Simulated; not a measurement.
# Sr2ScReO6, r2SCAN: a self-consistent calculation at fixed positions

Program: an electronic-structure code (development build), plane waves with its own PAW datasets. The cell is a known structure type with other elements put in, at an estimated volume. It was generated, and needn't be a real material.

## Input

Lengths are in Å, energies in eV and positions fractional. Keys for the starting density, mixing and convergence are left out.

```yaml
crystal:
  lattice:
    - [0.0, 4.075736, 4.075736]
    - [4.075736, 0.0, 4.075736]
    - [4.075736, 4.075736, 0.0]
  atoms:
    - { symbol: Sr, position: [0.25, 0.25, 0.25] }
    - { symbol: Sr, position: [0.75, 0.75, 0.75] }
    - { symbol: Sc, position: [0.5, 0.5, 0.5] }
    - { symbol: Re, position: [0.0, 0.0, 0.0] }
    - { symbol: O, position: [0.75, 0.25, 0.25] }
    - { symbol: O, position: [0.25, 0.75, 0.25] }
    - { symbol: O, position: [0.25, 0.75, 0.75] }
    - { symbol: O, position: [0.75, 0.25, 0.75] }
    - { symbol: O, position: [0.25, 0.25, 0.75] }
    - { symbol: O, position: [0.75, 0.75, 0.25] }
kpoints:
  mp_grid: { grid: [4, 4, 4], shift: [0.0, 0.0, 0.0] }
magnetization:
  spin_polarized: false
scf:
  occupations: { method: fermi_dirac, width: 0.0221 }
  lower_state_search: "off"
hamiltonian:
  pseudopotentials: { kind: paw }
  xc: r2scan
basis:
  ecutwfc: 500
```

## Result

- Free energy: -23555.9144 eV per cell, -2355.5914 eV per atom (its zero depends on the PAW datasets)
- Energy extrapolated to zero smearing: -23555.9108 eV per cell
- Valence electrons: 82
- k-points at the start of the run: 8
- Spin: not polarised

Electrons near each atom are the smooth valence density's integral over a sphere (radii in Å: Sr 1.40, Sc 1.40, Re 1.40, O 0.95). The spheres may overlap, only waves up to 11 Å⁻¹ are summed, and the values aren't ionic charges.

| Atom | Electrons |
|---|---|
| Sr 1 | 7.96 |
| Sr 2 | 7.96 |
| Sc 3 | 10.40 |
| Re 4 | 13.85 |
| O 5 | 5.72 |
| O 6 | 5.72 |
| O 7 | 5.72 |
| O 8 | 5.72 |
| O 9 | 5.72 |
| O 10 | 5.72 |

Long-wave Fourier components of the smooth valence density, as the integral over the cell of the density times exp(-iG·r), in electrons:

| h k l | d, Å | Re | Im |
|---|---|---|---|
| 0 0 1 | 4.706 | 2.83 | 0.00 |
| 0 1 0 | 4.706 | 2.83 | 0.00 |
| 1 0 0 | 4.706 | 2.83 | 0.00 |
| 1 1 1 | 4.706 | 2.83 | 0.00 |
| 0 1 1 | 4.076 | 16.2 | 0.00 |
| 1 0 1 | 4.076 | 16.2 | 0.00 |
| 1 1 0 | 4.076 | 16.2 | 0.00 |
| 0 1 -1 | 2.882 | 13.7 | 0.00 |
| 1 0 -1 | 2.882 | 13.7 | 0.00 |
| 1 1 2 | 2.882 | 13.7 | 0.00 |
| 1 2 1 | 2.882 | 13.7 | 0.00 |
| 1 -1 0 | 2.882 | 13.7 | 0.00 |
| 2 1 1 | 2.882 | 13.7 | 0.00 |
| 0 1 2 | 2.458 | 1.12 | 0.00 |

This state isn't known to be the ground state.
